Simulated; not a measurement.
# Cr4F16Sr4P, a composed functional: a self-consistent calculation at fixed positions

Program: an electronic-structure code (development build), plane waves with its own PAW datasets. The cell is a crystal's, with a point defect. It was generated, and needn't be a real material.

## Input

Lengths are in Å, energies in eV and positions fractional. Keys for the starting density, mixing and convergence are left out.

```yaml
crystal:
  lattice:
    - [-2.931398, 8.540426, 5.093086]
    - [5.847491, 0.046341, -0.080174]
    - [3.02408, 3.090597, -5.424885]
  atoms:
    - { symbol: Cr, position: [0.998341, 0.994521, 0.001822] }
    - { symbol: Cr, position: [0.501564, 0.001287, 0.499128] }
    - { symbol: Cr, position: [0.253498, 0.50049, 0.254636] }
    - { symbol: Cr, position: [0.752427, 0.497634, 0.754975] }
    - { symbol: F, position: [0.222963, 0.444506, 0.973927] }
    - { symbol: F, position: [0.722309, 0.437534, 0.475573] }
    - { symbol: F, position: [0.283186, 0.199342, 0.525313] }
    - { symbol: F, position: [0.777363, 0.198013, 0.023299] }
    - { symbol: F, position: [0.402015, 0.813338, 0.150695] }
    - { symbol: F, position: [0.904744, 0.804685, 0.649775] }
    - { symbol: F, position: [0.103017, 0.554353, 0.347397] }
    - { symbol: F, position: [0.593864, 0.553045, 0.84455] }
    - { symbol: F, position: [0.473311, 0.301429, 0.21924] }
    - { symbol: F, position: [0.971879, 0.303948, 0.722678] }
    - { symbol: F, position: [0.028657, 0.06116, 0.272667] }
    - { symbol: F, position: [0.524757, 0.055326, 0.775441] }
    - { symbol: F, position: [0.154947, 0.941876, 0.905347] }
    - { symbol: F, position: [0.651057, 0.941835, 0.408621] }
    - { symbol: F, position: [0.34804, 0.692099, 0.595931] }
    - { symbol: F, position: [0.84569, 0.698924, 0.093635] }
    - { symbol: Sr, position: [0.374105, 0.252211, 0.873828] }
    - { symbol: Sr, position: [0.873368, 0.248226, 0.366843] }
    - { symbol: Sr, position: [0.124772, 0.75214, 0.623751] }
    - { symbol: Sr, position: [0.621983, 0.757924, 0.121657] }
    - { symbol: P, position: [0.366581, 0.757282, 0.918904] }
kpoints:
  mp_grid: { grid: [2, 4, 3], shift: [0.5, 0.0, 0.0] }
magnetization:
  spin_polarized: false
scf:
  occupations: { method: methfessel_paxton, width: 0.0148 }
  lower_state_search: "off"
hamiltonian:
  pseudopotentials: { kind: paw }
  xc: { exchange: rpbe, correlation: pbe }
basis:
  ecutwfc: 420
```

## Result

- Free energy: -41467.8968 eV per cell, -1658.7159 eV per atom (its zero depends on the PAW datasets)
- Energy extrapolated to zero smearing: -41467.8970 eV per cell
- Valence electrons: 213
- k-points at the start of the run: 12
- Spin: not polarised

Electrons near each atom are the smooth valence density's integral over a sphere (radii in Å: Cr 1.40, F 0.96, Sr 1.40, P 1.39). The spheres may overlap, only waves up to 11 Å⁻¹ are summed, and the values aren't ionic charges.

| Atom | Electrons |
|---|---|
| Cr 1 | 13.45 |
| Cr 2 | 13.52 |
| Cr 3 | 13.71 |
| Cr 4 | 13.44 |
| F 5 | 6.77 |
| F 6 | 6.71 |
| F 7 | 6.74 |
| F 8 | 6.75 |
| F 9 | 6.86 |
| F 10 | 6.75 |
| F 11 | 6.74 |
| F 12 | 6.73 |
| F 13 | 6.73 |
| F 14 | 6.72 |
| F 15 | 6.72 |
| F 16 | 6.76 |
| F 17 | 6.73 |
| F 18 | 6.75 |
| F 19 | 6.75 |
| F 20 | 6.76 |
| Sr 21 | 8.14 |
| Sr 22 | 8.03 |
| Sr 23 | 8.06 |
| Sr 24 | 8.09 |
| P 25 | 5.51 |

Long-wave Fourier components of the smooth valence density, as its integral over the cell times exp(-iG·r), in electrons:

| h k l | d, Å | Re | Im |
|---|---|---|---|
| 1 0 0 | 9.942 | -3.94 | -3.71 |
| 0 0 1 | 6.194 | 3.86 | 2.03 |
| 1 0 -1 | 5.294 | 16.2 | -0.42 |
| 1 0 1 | 5.222 | -0.77 | -2.92 |
| 1 -1 -1 | 5.178 | -1.84 | 2.48 |
| 0 1 1 | 5.160 | -1.64 | 2.63 |
| 0 1 0 | 5.058 | 0.63 | 2.92 |
| 1 -1 0 | 5.043 | -3.32 | 2.14 |
| 2 0 0 | 4.971 | -0.31 | 4.75 |
| 2 -1 -1 | 4.179 | 1.49 | 0.22 |
| 1 1 1 | 4.150 | 39.8 | -1.90 |
| 1 1 0 | 4.114 | 2.68 | -0.86 |
| 2 -1 0 | 4.090 | 39.2 | -0.71 |
| 2 0 -1 | 3.906 | 1.54 | 2.93 |

This state isn't known to be the ground state.
